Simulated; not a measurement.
# Li6Sm2Ru4, PBE +U: a self-consistent calculation at fixed positions

Program: an electronic-structure code (development build), plane waves with its own PAW datasets. The cell is a known structure type with other elements put in, at an estimated volume. It was generated, and needn't be a real material.

## Input

Lengths are in Å, energies in eV and positions fractional. Keys for the starting density, mixing and convergence are left out.

```yaml
crystal:
  lattice:
    - [2.07217915, 3.58912373, 0.0]
    - [-2.07218015, 3.58912373, 6.56122183]
    - [4.14435929, 0.0, 6.56122183]
  atoms:
    - { symbol: Li, position: [0.1765, 0.4902, 0.1568] }
    - { symbol: Li, position: [0.6765, 0.9902, 0.6568] }
    - { symbol: Li, position: [0.3235, 0.0098, 0.3432] }
    - { symbol: Li, position: [0.8235, 0.5098, 0.8432] }
    - { symbol: Li, position: [0.25, 0.75, 0.75] }
    - { symbol: Li, position: [0.75, 0.25, 0.25] }
    - { symbol: Sm, position: [0.0, 0.0, 0.0], spin: 5.0 }
    - { symbol: Sm, position: [0.5, 0.5, 0.5], spin: -5.0 }
    - { symbol: Ru, position: [0.37754, 0.28916, 0.95576], spin: 2.0 }
    - { symbol: Ru, position: [0.87754, 0.78916, 0.45576], spin: -2.0 }
    - { symbol: Ru, position: [0.12246, 0.21084, 0.54424], spin: 2.0 }
    - { symbol: Ru, position: [0.62246, 0.71084, 0.04424], spin: -2.0 }
kpoints:
  mp_grid: { grid: [5, 3, 3], shift: [0.0, 0.0, 0.0] }
magnetization:
  spin_polarized: true
scf:
  occupations: { method: fermi_dirac, width: 0.0866 }
hamiltonian:
  pseudopotentials: { kind: paw }
  xc: pbe
  hubbard:
    projectors: atomic
    sites:
      - { species: Ru, l: d, u_eff: 3.69 }
      - { species: Sm, l: f, u_eff: 3.28 }
basis:
  ecutwfc: 420
```

## Result

- Free energy: -41217.0029 eV per cell, -3434.7502 eV per atom (its zero depends on the PAW datasets)
- Energy extrapolated to zero smearing: -41216.9257 eV per cell
- Valence electrons: 114
- k-points at the start of the run: 23
- Spin: collinear
- Total spin moment of the cell: about 0.0 μB

Electrons near each atom are the smooth valence density's integral over a sphere (radii in Å: Li 1.40, Sm 1.40, Ru 1.40). The spheres may overlap, only waves up to 11 Å⁻¹ are summed, and the values aren't ionic charges. The spin moments are the program's own, from other spheres that don't overlap.

| Atom | Electrons | Spin moment, μB |
|---|---|---|
| Li 1 | 3.16 | 0.00 |
| Li 2 | 3.16 | 0.00 |
| Li 3 | 3.16 | 0.00 |
| Li 4 | 3.16 | 0.00 |
| Li 5 | 2.86 | 0.00 |
| Li 6 | 2.86 | 0.00 |
| Sm 7 | 13.83 | 5.35 |
| Sm 8 | 13.83 | -5.35 |
| Ru 9 | 15.15 | 0.76 |
| Ru 10 | 15.15 | -0.76 |
| Ru 11 | 15.15 | 0.82 |
| Ru 12 | 15.15 | -0.82 |

Long-wave Fourier components of the smooth valence density, as its integral over the cell times exp(-iG·r), in electrons:

| h k l | d, Å | Re | Im |
|---|---|---|---|
| 0 1 1 | 6.561 | 17.6 | 0.00 |
| 1 0 1 | 3.589 | -2.28 | 0.05 |
| 1 1 0 | 3.589 | -2.23 | 0.16 |
| 0 1 -1 | 3.589 | -2.28 | 0.13 |
| 0 2 2 | 3.281 | -21.7 | 0.00 |
| 1 2 1 | 3.149 | 45.9 | 0.18 |
| 1 -1 0 | 3.149 | 45.9 | 0.11 |
| 1 1 2 | 3.149 | -13.9 | 0.05 |
| 1 0 -1 | 3.149 | -13.8 | -0.02 |
| 0 2 0 | 3.149 | -14.0 | -0.07 |
| 0 0 2 | 3.149 | 45.7 | -0.07 |
| 1 3 2 | 2.421 | 40.5 | -0.24 |
| 1 -2 -1 | 2.421 | 40.5 | -0.17 |
| 1 2 3 | 2.421 | 26.0 | 0.22 |

A later search on this cell and these settings reached a state 11 meV per atom lower, so the state above isn't the ground state. An open f shell has many self-consistent states, and a run often ends in a higher one.
